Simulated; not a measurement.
# SmNi5, a composed functional +U: a self-consistent calculation at fixed positions

Program: an electronic-structure code (development build), plane waves with its own PAW datasets. The cell is disordered. It was generated, and needn't be a real material.

## Input

Lengths are in Å, energies in eV and positions fractional. Keys for the starting density, mixing and convergence are left out.

```yaml
crystal:
  lattice:
    - [3.79156, -0.058932, 0.057774]
    - [-0.23294, 5.469179, 0.565338]
    - [-0.515817, -0.581947, 4.444813]
  atoms:
    - { symbol: Sm, position: [0.678294, 0.193834, 0.031995] }
    - { symbol: Ni, position: [0.172667, 0.504824, 0.837884] }
    - { symbol: Ni, position: [0.70647, 0.695146, 0.010762] }
    - { symbol: Ni, position: [0.118528, 0.912368, 0.766126] }
    - { symbol: Ni, position: [0.238202, 0.438424, 0.351131] }
    - { symbol: Ni, position: [0.334899, 0.85007, 0.329468] }
kpoints:
  mp_grid: { grid: [5, 4, 4], shift: [0.5, 0.0, 0.5] }
magnetization:
  spin_polarized: false
scf:
  occupations: { method: cold, width: 0.181 }
hamiltonian:
  pseudopotentials: { kind: paw }
  xc: { exchange: r2scan, correlation: pbesol }
  hubbard:
    projectors: all-electron-ortho-atomic
    sites:
      - { species: Ni, l: d, u_eff: 1.96 }
      - { species: Sm, l: f, u_eff: 2.87 }
basis:
  ecutwfc: 500
```

## Result

- Free energy: -37504.1133 eV per cell, -6250.6856 eV per atom (its zero depends on the PAW datasets)
- Energy extrapolated to zero smearing: -37504.1340 eV per cell
- Valence electrons: 106
- k-points at the start of the run: 40
- Spin: not polarised

Electrons near each atom are the smooth valence density's integral over a sphere (radii in Å: Sm 1.40, Ni 1.38). The spheres may overlap, only waves up to 11 Å⁻¹ are summed, and the values aren't ionic charges.

| Atom | Electrons |
|---|---|
| Sm 1 | 13.98 |
| Ni 2 | 17.99 |
| Ni 3 | 17.86 |
| Ni 4 | 17.80 |
| Ni 5 | 17.69 |
| Ni 6 | 17.70 |

Eigenvalues of the Hubbard occupation matrices (for one spin):

- Sm 1 4f: 0.01 0.01 0.01 0.02 0.79 0.97 0.99
- Ni 2 3d: 0.84 0.87 0.90 0.92 0.95
- Ni 3 3d: 0.81 0.89 0.91 0.93 0.94
- Ni 4 3d: 0.84 0.89 0.91 0.91 0.94
- Ni 5 3d: 0.81 0.90 0.91 0.93 0.94
- Ni 6 3d: 0.79 0.86 0.93 0.93 0.95

Long-wave Fourier components of the smooth valence density, as its integral over the cell times exp(-iG·r), in electrons:

| h k l | d, Å | Re | Im |
|---|---|---|---|
| 0 1 0 | 5.492 | -9.10 | 19.6 |
| 0 0 1 | 4.489 | 20.2 | -0.85 |
| 1 0 0 | 3.768 | 2.89 | -27.4 |
| 0 1 -1 | 3.524 | -1.01 | 0.16 |
| 0 1 1 | 3.429 | -6.95 | 6.18 |
| 1 -1 0 | 3.196 | -7.86 | 8.82 |
| 1 0 -1 | 3.038 | -1.00 | 5.57 |
| 1 1 0 | 3.025 | 1.62 | 7.67 |
| 1 0 1 | 2.755 | 0.40 | 46.4 |
| 0 2 0 | 2.746 | 8.19 | 19.0 |
| 1 -1 -1 | 2.691 | -5.37 | -10.5 |
| 1 1 -1 | 2.627 | 1.83 | -4.88 |
| 1 -1 1 | 2.524 | 17.1 | 3.01 |
| 1 1 1 | 2.406 | -13.3 | 9.26 |

This state isn't known to be the ground state.
